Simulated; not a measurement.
# SnCs2Cl6, a composed functional: a self-consistent calculation at fixed positions

Program: an electronic-structure code (development build), plane waves with its own PAW datasets. The cell is strained, with displaced atoms. It was generated, and needn't be a real material.

## Input

Lengths are in Å, energies in eV and positions fractional. Keys for the starting density, mixing and convergence are left out.

```yaml
crystal:
  lattice:
    - [0.00468, 5.129189, 5.13294]
    - [5.13267, 0.000153, 5.137468]
    - [5.128811, 5.129857, 0.004012]
  atoms:
    - { symbol: Sn, position: [0.969217, 0.011545, 0.028628] }
    - { symbol: Cs, position: [0.282116, 0.198636, 0.238167] }
    - { symbol: Cs, position: [0.718486, 0.819542, 0.678997] }
    - { symbol: Cl, position: [0.812181, 0.22568, 0.208921] }
    - { symbol: Cl, position: [0.210985, 0.810668, 0.216464] }
    - { symbol: Cl, position: [0.287585, 0.716548, 0.780542] }
    - { symbol: Cl, position: [0.767597, 0.243274, 0.729724] }
    - { symbol: Cl, position: [0.255807, 0.241428, 0.795585] }
    - { symbol: Cl, position: [0.806025, 0.762734, 0.2153] }
kpoints:
  mp_grid: { grid: [3, 3, 3], shift: [0.0, 0.0, 0.0] }
magnetization:
  spin_polarized: false
scf:
  occupations: { method: tetrahedron }
  lower_state_search: "off"
hamiltonian:
  pseudopotentials: { kind: paw }
  xc: { exchange: b88, correlation: lda }
basis:
  ecutwfc: 420
```

## Result

- Free energy: -24233.9767 eV per cell, -2692.6641 eV per atom (its zero depends on the PAW datasets)
- Valence electrons: 74
- k-points at the start of the run: 14
- Spin: not polarised

Electrons near each atom are the smooth valence density's integral over a sphere (radii in Å: Sn 1.40, Cs 1.40, Cl 1.28). The spheres may overlap, only waves up to 11 Å⁻¹ are summed, and the values aren't ionic charges.

| Atom | Electrons |
|---|---|
| Sn 1 | 12.87 |
| Cs 2 | 6.73 |
| Cs 3 | 6.74 |
| Cl 4 | 6.54 |
| Cl 5 | 6.42 |
| Cl 6 | 6.23 |
| Cl 7 | 6.22 |
| Cl 8 | 6.26 |
| Cl 9 | 6.43 |

Long-wave Fourier components of the smooth valence density, as the integral over the cell of the density times exp(-iG·r), in electrons:

| h k l | d, Å | Re | Im |
|---|---|---|---|
| 1 1 1 | 5.927 | 12.9 | -0.72 |
| 0 1 0 | 5.927 | 19.3 | -1.56 |
| 0 0 1 | 5.921 | 15.2 | -2.31 |
| 1 0 0 | 5.920 | 13.6 | 1.43 |
| 1 1 0 | 5.133 | 10.8 | 1.71 |
| 1 0 1 | 5.129 | 11.3 | -10.8 |
| 0 1 1 | 5.128 | 10.6 | -8.01 |
| 1 2 1 | 3.631 | 7.95 | 0.53 |
| 0 1 -1 | 3.629 | 7.79 | 2.78 |
| 2 1 1 | 3.628 | 8.58 | 1.86 |
| 1 1 2 | 3.627 | 7.44 | -2.45 |
| 1 -1 0 | 3.626 | 8.76 | 3.57 |
| 1 0 -1 | 3.625 | 9.31 | 4.52 |
| 1 2 0 | 3.096 | 3.51 | 0.79 |

This state isn't known to be the ground state.
